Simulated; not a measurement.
# PtMo, RPBE with spin-orbit coupling: a self-consistent calculation at fixed positions

Program: an electronic-structure code (development build), plane waves with its own PAW datasets. The cell is a known structure type with other elements put in, at an estimated volume. It was generated, and needn't be a real material.

## Input

Lengths are in Å, energies in eV and positions fractional. Keys for the starting density, mixing and convergence are left out.

```yaml
crystal:
  lattice:
    - [0.0, 2.82419011, 2.82419011]
    - [2.82419011, 0.0, 2.82419011]
    - [2.82419011, 2.82419011, 0.0]
  atoms:
    - { symbol: Pt, position: [0.0, 0.0, 0.0] }
    - { symbol: Mo, position: [0.5, 0.5, 0.5], spin: 2, spin_axis: [0.0, 0.70711, 0.70711] }
kpoints:
  mp_grid: { grid: [6, 6, 6], shift: [0.0, 0.0, 0.0] }
magnetization:
  noncollinear: true
  spin_orbit: true
scf:
  occupations: { method: cold, width: 0.0403 }
hamiltonian:
  pseudopotentials: { kind: paw_fr }
  xc: rpbe
basis:
  ecutwfc: 420
```

## Result

- Free energy: -17533.4999 eV per cell, -8766.7499 eV per atom (its zero depends on the PAW datasets)
- Energy extrapolated to zero smearing: -17533.5003 eV per cell
- Valence electrons: 32
- k-points at the start of the run: 46
- Spin: spinor wavefunctions
- Total spin moment of the cell: about (0.0, 1.4, 1.4) μB

Electrons near each atom are the smooth valence density's integral over a sphere (radii in Å: Pt 1.40, Mo 1.40). The spheres may overlap, only waves up to 11 Å⁻¹ are summed, and the values aren't ionic charges. The spin moments are the program's own, under a smooth weight round each atom that overlaps its neighbours', so an atom can show some of a neighbour's spin and they needn't add up to the total.

| Atom | Electrons | Spin moment (x, y, z), μB |
|---|---|---|
| Pt 1 | 16.84 | 0.00, 0.08, 0.08 |
| Mo 2 | 12.19 | 0.00, 0.91, 0.91 |

Long-wave Fourier components of the smooth valence density, as its integral over the cell times exp(-iG·r), in electrons:

| h k l | d, Å | Re | Im |
|---|---|---|---|
| 0 0 1 | 3.261 | 3.37 | 0.00 |
| 0 1 0 | 3.261 | 3.37 | 0.00 |
| 1 0 0 | 3.261 | 3.37 | 0.00 |
| 1 1 1 | 3.261 | 3.37 | 0.00 |
| 0 1 1 | 2.824 | 17.3 | 0.00 |
| 1 0 1 | 2.824 | 17.3 | 0.00 |
| 1 1 0 | 2.824 | 17.3 | 0.00 |
| 0 1 -1 | 1.997 | 10.7 | 0.00 |
| 1 0 -1 | 1.997 | 10.7 | 0.00 |
| 1 1 2 | 1.997 | 10.7 | 0.00 |
| 1 2 1 | 1.997 | 10.7 | 0.00 |
| 1 -1 0 | 1.997 | 10.7 | 0.00 |
| 2 1 1 | 1.997 | 10.7 | 0.00 |
| 0 1 2 | 1.703 | 1.41 | 0.00 |

This state isn't known to be the ground state.
